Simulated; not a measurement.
# Rh2Pb2Ga4Ru4, LDA +U: a self-consistent calculation at fixed positions

Program: an electronic-structure code (development build), plane waves with its own PAW datasets. The cell is a stack of two films. It was generated, and needn't be a real material.

## Input

Lengths are in Å, energies in eV and positions fractional. Keys for the starting density, mixing and convergence are left out.

```yaml
crystal:
  lattice:
    - [3.250741, -0.003319, 0.029584]
    - [0.003408, -3.165452, 0.046988]
    - [0.181161, -0.280264, 19.514063]
  atoms:
    - { symbol: Rh, position: [0.357808, 0.098269, 0.126488], spin: 1.0 }
    - { symbol: Rh, position: [0.273174, 0.165822, 0.321516], spin: 1.0 }
    - { symbol: Pb, position: [0.823021, 0.719339, 0.053924], spin: 0.0 }
    - { symbol: Pb, position: [0.812083, 0.717574, 0.233484], spin: 0.0 }
    - { symbol: Ga, position: [0.062185, 0.050093, 0.419086], spin: 0.0 }
    - { symbol: Ga, position: [0.955813, 0.040145, 0.582989], spin: 0.0 }
    - { symbol: Ga, position: [0.960985, 0.028084, 0.712404], spin: 0.0 }
    - { symbol: Ga, position: [0.934862, 0.063214, 0.873745], spin: 0.0 }
    - { symbol: Ru, position: [0.440696, 0.480809, 0.490279], spin: 2.0 }
    - { symbol: Ru, position: [0.443931, 0.54371, 0.645024], spin: 2.0 }
    - { symbol: Ru, position: [0.481535, 0.602936, 0.798655], spin: 2.0 }
    - { symbol: Ru, position: [0.439462, 0.549609, 0.943978], spin: 2.0 }
kpoints:
  mp_grid: { grid: [6, 6, 1], shift: [0.0, 0.0, 0.0] }
magnetization:
  spin_polarized: true
scf:
  occupations: { method: fermi_dirac }
hamiltonian:
  pseudopotentials: { kind: paw }
  xc: lda
  hubbard:
    projectors: all-electron-ortho-atomic
    sites:
      - { species: Rh, l: d, u: 2.08, j: 0.71 }
      - { species: Ru, l: d, u: 2.98, j: 0.46 }
basis:
  ecutwfc: 420
```

## Result

- Free energy: -73609.1720 eV per cell, -6134.0977 eV per atom (its zero depends on the PAW datasets)
- Energy extrapolated to zero smearing: -73609.0639 eV per cell
- Valence electrons: 178
- k-points at the start of the run: 20
- Spin: collinear
- Total spin moment of the cell: about 1.7 μB

Electrons near each atom are the smooth valence density's integral over a sphere (radii in Å: Rh 1.40, Pb 1.40, Ga 1.40, Ru 1.40). The spheres may overlap, only waves up to 11 Å⁻¹ are summed, and the values aren't ionic charges. The spin moments are the program's own, from other spheres that don't overlap.

| Atom | Electrons | Spin moment, μB |
|---|---|---|
| Rh 1 | 16.48 | -0.01 |
| Rh 2 | 16.51 | 0.01 |
| Pb 3 | 12.43 | -0.01 |
| Pb 4 | 12.15 | 0.00 |
| Ga 5 | 12.84 | 0.00 |
| Ga 6 | 12.30 | -0.01 |
| Ga 7 | 12.28 | -0.01 |
| Ga 8 | 12.25 | -0.02 |
| Ru 9 | 15.06 | 0.50 |
| Ru 10 | 15.38 | 0.04 |
| Ru 11 | 15.07 | 0.65 |
| Ru 12 | 15.16 | 0.36 |

Long-wave Fourier components of the smooth valence density, as its integral over the cell times exp(-iG·r), in electrons:

| h k l | d, Å | Re | Im |
|---|---|---|---|
| 0 0 1 | 19.505 | -3.37 | 8.47 |
| 0 0 2 | 9.753 | -1.00 | -2.04 |
| 0 0 3 | 6.502 | -0.25 | 0.08 |
| 0 0 4 | 4.876 | -12.5 | -0.40 |
| 0 0 5 | 3.901 | -14.2 | -7.14 |
| 0 0 6 | 3.251 | -4.88 | 16.6 |
| 1 0 0 | 3.250 | -5.87 | -13.0 |
| 1 0 1 | 3.216 | -18.4 | 8.80 |
| 1 0 -1 | 3.197 | 0.88 | 13.6 |
| 0 1 0 | 3.164 | 9.85 | -0.37 |
| 0 1 1 | 3.138 | -13.0 | 2.02 |
| 0 1 -1 | 3.109 | 3.56 | 26.6 |
| 1 0 2 | 3.101 | 4.33 | 1.33 |
| 1 0 -2 | 3.067 | -12.4 | -5.15 |

This state isn't known to be the ground state.
